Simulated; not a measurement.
# Os4Ge4, a composed functional: a self-consistent calculation at fixed positions

Program: an electronic-structure code (development build), plane waves with its own PAW datasets. The cell is a known structure type with other elements put in, then strained and with its atoms displaced. It was generated, and needn't be a real material.

## Input

Lengths are in Å, energies in eV and positions fractional. Keys for the starting density, mixing and convergence are left out.

```yaml
crystal:
  lattice:
    - [6.136934, -0.05272, 0.127676]
    - [-0.047096, 5.58616, 0.035714]
    - [0.070943, 0.022214, 3.495725]
  atoms:
    - { symbol: Os, position: [0.214817, 0.970388, 0.324793] }
    - { symbol: Os, position: [0.804118, 0.954916, 0.74878] }
    - { symbol: Os, position: [0.693597, 0.485645, 0.685318] }
    - { symbol: Os, position: [0.303186, 0.493472, 0.241852] }
    - { symbol: Ge, position: [0.601505, 0.157097, 0.220402] }
    - { symbol: Ge, position: [0.40157, 0.827934, 0.787703] }
    - { symbol: Ge, position: [0.07518, 0.297484, 0.855032] }
    - { symbol: Ge, position: [0.911175, 0.703169, 0.305603] }
kpoints:
  mp_grid: { grid: [3, 3, 5], shift: [0.0, 0.5, 0.0] }
magnetization:
  spin_polarized: false
scf:
  occupations: { method: fermi_dirac }
  lower_state_search: "off"
hamiltonian:
  pseudopotentials: { kind: paw }
  xc: { exchange: { rpw86: 0.52, slater: 0.48 }, correlation: pbe }
basis:
  ecutwfc: 420
```

## Result

- Free energy: -62034.8543 eV per cell, -7754.3568 eV per atom (its zero depends on the PAW datasets)
- Energy extrapolated to zero smearing: -62034.7580 eV per cell
- Valence electrons: 120
- k-points at the start of the run: 23
- Spin: not polarised

Electrons near each atom are the smooth valence density's integral over a sphere (radii in Å: Os 1.40, Ge 1.40). The spheres may overlap, only waves up to 11 Å⁻¹ are summed, and the values aren't ionic charges.

| Atom | Electrons |
|---|---|
| Os 1 | 15.39 |
| Os 2 | 15.38 |
| Os 3 | 15.09 |
| Os 4 | 14.99 |
| Ge 5 | 13.57 |
| Ge 6 | 14.00 |
| Ge 7 | 13.46 |
| Ge 8 | 14.18 |

Long-wave Fourier components of the smooth valence density, as its integral over the cell times exp(-iG·r), in electrons:

| h k l | d, Å | Re | Im |
|---|---|---|---|
| 1 0 0 | 6.132 | -0.17 | 0.57 |
| 0 1 0 | 5.585 | 4.71 | 5.13 |
| 1 -1 0 | 4.165 | -1.17 | -1.25 |
| 1 1 0 | 4.094 | -0.60 | 0.97 |
| 0 0 1 | 3.493 | -1.23 | -1.38 |
| 1 0 1 | 3.091 | -14.8 | -4.29 |
| 2 0 0 | 3.066 | -14.0 | 2.39 |
| 1 0 -1 | 2.983 | 12.6 | -5.02 |
| 0 1 1 | 2.979 | -0.64 | -7.66 |
| 0 1 -1 | 2.944 | 1.14 | -9.82 |
| 0 2 0 | 2.793 | 7.42 | 9.13 |
| 2 -1 0 | 2.708 | 29.9 | 4.04 |
| 1 1 1 | 2.708 | 24.2 | 0.75 |
| 1 -1 1 | 2.701 | -25.5 | 19.0 |

This state isn't known to be the ground state.
